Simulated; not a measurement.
# Sr4Sn8Ag8, r2SCAN: a self-consistent calculation at fixed positions

Program: an electronic-structure code (development build), plane waves with its own PAW datasets. The cell is a crystal's, with a point defect. It was generated, and needn't be a real material.

## Input

Lengths are in Å, energies in eV and positions fractional. Keys for the starting density, mixing and convergence are left out.

```yaml
crystal:
  lattice:
    - [2.163337, 6.820629, 5.64985]
    - [9.349272, -0.299838, 0.081054]
    - [2.211461, 2.48096, -5.916743]
  atoms:
    - { symbol: Sr, position: [0.010495, 0.007737, 0.014907] }
    - { symbol: Sr, position: [0.993236, 0.507611, 0.980405] }
    - { symbol: Sr, position: [0.478937, 0.261665, 0.470104] }
    - { symbol: Sr, position: [0.529398, 0.765488, 0.520924] }
    - { symbol: Sn, position: [0.186938, 0.094459, 0.393103] }
    - { symbol: Sn, position: [0.201952, 0.591174, 0.447601] }
    - { symbol: Ag, position: [0.690974, 0.366552, 0.920282] }
    - { symbol: Sn, position: [0.684869, 0.869188, 0.864809] }
    - { symbol: Sn, position: [0.337844, 0.145172, 0.085187] }
    - { symbol: Sn, position: [0.313776, 0.62548, 0.097975] }
    - { symbol: Sn, position: [0.799483, 0.429341, 0.540315] }
    - { symbol: Sn, position: [0.78992, 0.940139, 0.55946] }
    - { symbol: Ag, position: [0.37441, 0.44577, 0.854818] }
    - { symbol: Ag, position: [0.381099, 0.941471, 0.884548] }
    - { symbol: Ag, position: [0.852753, 0.17706, 0.407045] }
    - { symbol: Ag, position: [0.87446, 0.686275, 0.387525] }
    - { symbol: Ag, position: [0.105813, 0.305301, 0.60118] }
    - { symbol: Sn, position: [0.149011, 0.767605, 0.671508] }
    - { symbol: Ag, position: [0.642048, 0.036539, 0.148338] }
    - { symbol: Ag, position: [0.594705, 0.597588, 0.118597] }
kpoints:
  mp_grid: { grid: [2, 2, 3], shift: [0.0, 0.0, 0.0] }
magnetization:
  spin_polarized: false
scf:
  occupations: { method: fermi_dirac }
  lower_state_search: "off"
hamiltonian:
  pseudopotentials: { kind: paw }
  xc: r2scan
basis:
  ecutwfc: 500
```

## Result

- Free energy: -123363.8322 eV per cell, -6168.1916 eV per atom (its zero depends on the PAW datasets)
- Energy extrapolated to zero smearing: -123363.7370 eV per cell
- Valence electrons: 304
- k-points at the start of the run: 8
- Spin: not polarised

Electrons near each atom are the smooth valence density's integral over a sphere (radii in Å: Sr 1.40, Sn 1.40, Ag 1.40). The spheres may overlap, only waves up to 11 Å⁻¹ are summed, and the values aren't ionic charges.

| Atom | Electrons |
|---|---|
| Sr 1 | 7.98 |
| Sr 2 | 7.98 |
| Sr 3 | 8.01 |
| Sr 4 | 8.05 |
| Sn 5 | 12.34 |
| Sn 6 | 12.46 |
| Ag 7 | 18.02 |
| Sn 8 | 12.53 |
| Sn 9 | 12.41 |
| Sn 10 | 12.49 |
| Sn 11 | 12.36 |
| Sn 12 | 12.67 |
| Ag 13 | 18.15 |
| Ag 14 | 18.08 |
| Ag 15 | 18.21 |
| Ag 16 | 18.09 |
| Ag 17 | 18.06 |
| Sn 18 | 12.35 |
| Ag 19 | 18.14 |
| Ag 20 | 18.13 |

Long-wave Fourier components of the smooth valence density, as its integral over the cell times exp(-iG·r), in electrons:

| h k l | d, Å | Re | Im |
|---|---|---|---|
| 1 0 0 | 8.551 | -14.1 | 11.3 |
| 0 1 0 | 8.506 | -5.06 | -3.01 |
| 1 1 0 | 7.187 | -2.95 | 0.12 |
| 0 0 1 | 6.209 | -1.24 | -0.26 |
| 0 1 1 | 6.200 | 0.38 | -1.93 |
| 1 0 -1 | 5.850 | -84.0 | -7.30 |
| 1 -1 0 | 5.297 | -2.60 | 15.9 |
| 1 -1 -1 | 5.169 | 2.63 | -6.06 |
| 1 1 1 | 4.882 | 11.1 | -3.09 |
| 1 1 -1 | 4.534 | 8.39 | -5.67 |
| 1 0 1 | 4.471 | -43.8 | -8.35 |
| 2 1 0 | 4.375 | -1.67 | 2.78 |
| 1 2 0 | 4.356 | -46.5 | -6.87 |
| 0 1 -1 | 4.323 | 0.59 | 15.5 |

This state isn't known to be the ground state.
